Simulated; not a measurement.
# As4Se6, PBE with spin-orbit coupling: a self-consistent calculation at fixed positions

Program: an electronic-structure code (development build), plane waves with its own PAW datasets. The cell matches entry 9017458 of the Crystallography Open Database, at 1.022 times its volume per atom.

## Input

Lengths are in Å, energies in eV and positions fractional. Keys for the starting density, mixing and convergence are left out.

```yaml
crystal:
  lattice:
    - [0.0, 3.757793, 0.0]
    - [6.734812, -1.878897, 0.0]
    - [0.817466, 0.0, -9.343678]
  atoms:
    - { symbol: As, position: [0.205, 0.41, 0.855] }
    - { symbol: As, position: [0.795, 0.59, 0.145] }
    - { symbol: As, position: [0.615, 0.23, 0.555] }
    - { symbol: As, position: [0.385, 0.77, 0.445] }
    - { symbol: Se, position: [0.032, 0.064, 0.718] }
    - { symbol: Se, position: [0.968, 0.936, 0.282] }
    - { symbol: Se, position: [0.78, 0.56, 0.663] }
    - { symbol: Se, position: [0.22, 0.44, 0.337] }
    - { symbol: Se, position: [0.375, 0.75, 0.966] }
    - { symbol: Se, position: [0.625, 0.25, 0.034] }
kpoints:
  mp_grid: { grid: [5, 3, 2], shift: [0.0, 0.0, 0.0] }
magnetization:
  noncollinear: true
  spin_orbit: true
scf:
  occupations: { method: fermi_dirac, width: 0.1288 }
hamiltonian:
  pseudopotentials: { kind: paw_fr }
  xc: pbe
basis:
  ecutwfc: 420
```

## Result

- Free energy: -52241.5264 eV per cell, -5224.1526 eV per atom (its zero depends on the PAW datasets)
- Energy extrapolated to zero smearing: -52241.5119 eV per cell
- Valence electrons: 156
- k-points at the start of the run: 16
- Spin: spinor wavefunctions, with every site's spin moment under 0.01 μB

Electrons near each atom are the smooth valence density's integral over a sphere (radii in Å: As 1.40, Se 1.40). The spheres may overlap, only waves up to 11 Å⁻¹ are summed, and the values aren't ionic charges.

| Atom | Electrons |
|---|---|
| As 1 | 13.83 |
| As 2 | 13.83 |
| As 3 | 13.80 |
| As 4 | 13.80 |
| Se 5 | 14.90 |
| Se 6 | 14.90 |
| Se 7 | 14.96 |
| Se 8 | 14.96 |
| Se 9 | 14.92 |
| Se 10 | 14.92 |

Long-wave Fourier components of the smooth valence density, as the integral over the cell of the density times exp(-iG·r), in electrons:

| h k l | d, Å | Re | Im |
|---|---|---|---|
| 0 0 1 | 9.344 | -1.42 | 0.00 |
| 0 1 0 | 6.709 | -19.8 | 0.00 |
| 0 1 1 | 5.690 | 7.65 | 0.00 |
| 0 1 -1 | 5.238 | -23.4 | 0.00 |
| 0 0 2 | 4.672 | 0.34 | 0.00 |
| 0 1 2 | 4.001 | -12.1 | 0.00 |
| 0 1 -2 | 3.686 | 5.03 | 0.00 |
| 1 0 0 | 3.619 | 0.70 | 0.00 |
| 1 -1 0 | 3.619 | 0.70 | 0.00 |
| 1 -1 -1 | 3.401 | -4.21 | 0.00 |
| 1 0 1 | 3.401 | -4.22 | 0.00 |
| 0 2 0 | 3.355 | -1.78 | 0.00 |
| 1 -1 1 | 3.348 | -4.18 | 0.00 |
| 1 0 -1 | 3.348 | -4.18 | 0.00 |

This state isn't known to be the ground state.
